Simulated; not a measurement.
# AgNiSe4In2, PBE: a self-consistent calculation at fixed positions

Program: an electronic-structure code (development build), plane waves with its own PAW datasets. The cell is a crystal's, with a point defect. It was generated, and needn't be a real material.

## Input

Lengths are in Å, energies in eV and positions fractional. Keys for the starting density, mixing and convergence are left out.

```yaml
crystal:
  lattice:
    - [0.048507, 6.086143, 0.04203]
    - [6.039016, 0.048507, 0.048032]
    - [2.997681, 3.027002, -5.751689]
  atoms:
    - { symbol: Ag, position: [0.044523, 0.988341, 0.984775] }
    - { symbol: Ni, position: [0.725395, 0.24453, 0.513257] }
    - { symbol: Se, position: [0.394191, 0.390489, 0.692454] }
    - { symbol: Se, position: [0.597278, 0.099496, 0.246161] }
    - { symbol: Se, position: [0.881596, 0.859524, 0.789574] }
    - { symbol: Se, position: [0.152442, 0.685671, 0.243439] }
    - { symbol: In, position: [0.510401, 0.50736, 0.938857] }
    - { symbol: In, position: [0.242733, 0.836746, 0.423184] }
kpoints:
  mp_grid: { grid: [4, 4, 3], shift: [0.0, 0.0, 0.0] }
magnetization:
  spin_polarized: false
scf:
  occupations: { method: fermi_dirac }
  lower_state_search: "off"
hamiltonian:
  pseudopotentials: { kind: paw }
  xc: pbe
basis:
  ecutwfc: 420
```

## Result

- Free energy: -46500.3452 eV per cell, -5812.5431 eV per atom (its zero depends on the PAW datasets)
- Energy extrapolated to zero smearing: -46500.2231 eV per cell
- Valence electrons: 127
- k-points at the start of the run: 26
- Spin: not polarised

Electrons near each atom are the smooth valence density's integral over a sphere (radii in Å: Ag 1.40, Ni 1.38, Se 1.40, In 1.40). The spheres may overlap, only waves up to 11 Å⁻¹ are summed, and the values aren't ionic charges.

| Atom | Electrons |
|---|---|
| Ag 1 | 18.27 |
| Ni 2 | 17.19 |
| Se 3 | 15.13 |
| Se 4 | 15.22 |
| Se 5 | 15.10 |
| Se 6 | 15.56 |
| In 7 | 11.40 |
| In 8 | 12.08 |

Long-wave Fourier components of the smooth valence density, as its integral over the cell times exp(-iG·r), in electrons:

| h k l | d, Å | Re | Im |
|---|---|---|---|
| 0 0 1 | 5.796 | 0.10 | 0.66 |
| 1 0 0 | 5.418 | -0.90 | -0.88 |
| 0 1 0 | 5.390 | 15.9 | 1.08 |
| 1 0 1 | 5.358 | 4.00 | -5.25 |
| 0 1 1 | 5.321 | 15.1 | 3.85 |
| 1 1 1 | 4.320 | -2.63 | -1.80 |
| 1 -1 0 | 4.253 | 0.66 | -17.7 |
| 1 1 0 | 3.499 | 47.9 | 39.9 |
| 1 -1 1 | 3.431 | 36.6 | 52.6 |
| 1 1 2 | 3.430 | 41.8 | -33.6 |
| 1 -1 -1 | 3.426 | 41.2 | -51.5 |
| 1 0 -1 | 3.282 | 21.0 | -6.26 |
| 0 1 -1 | 3.278 | 0.37 | 24.0 |
| 1 0 2 | 3.242 | 7.55 | 14.6 |

This state isn't known to be the ground state.
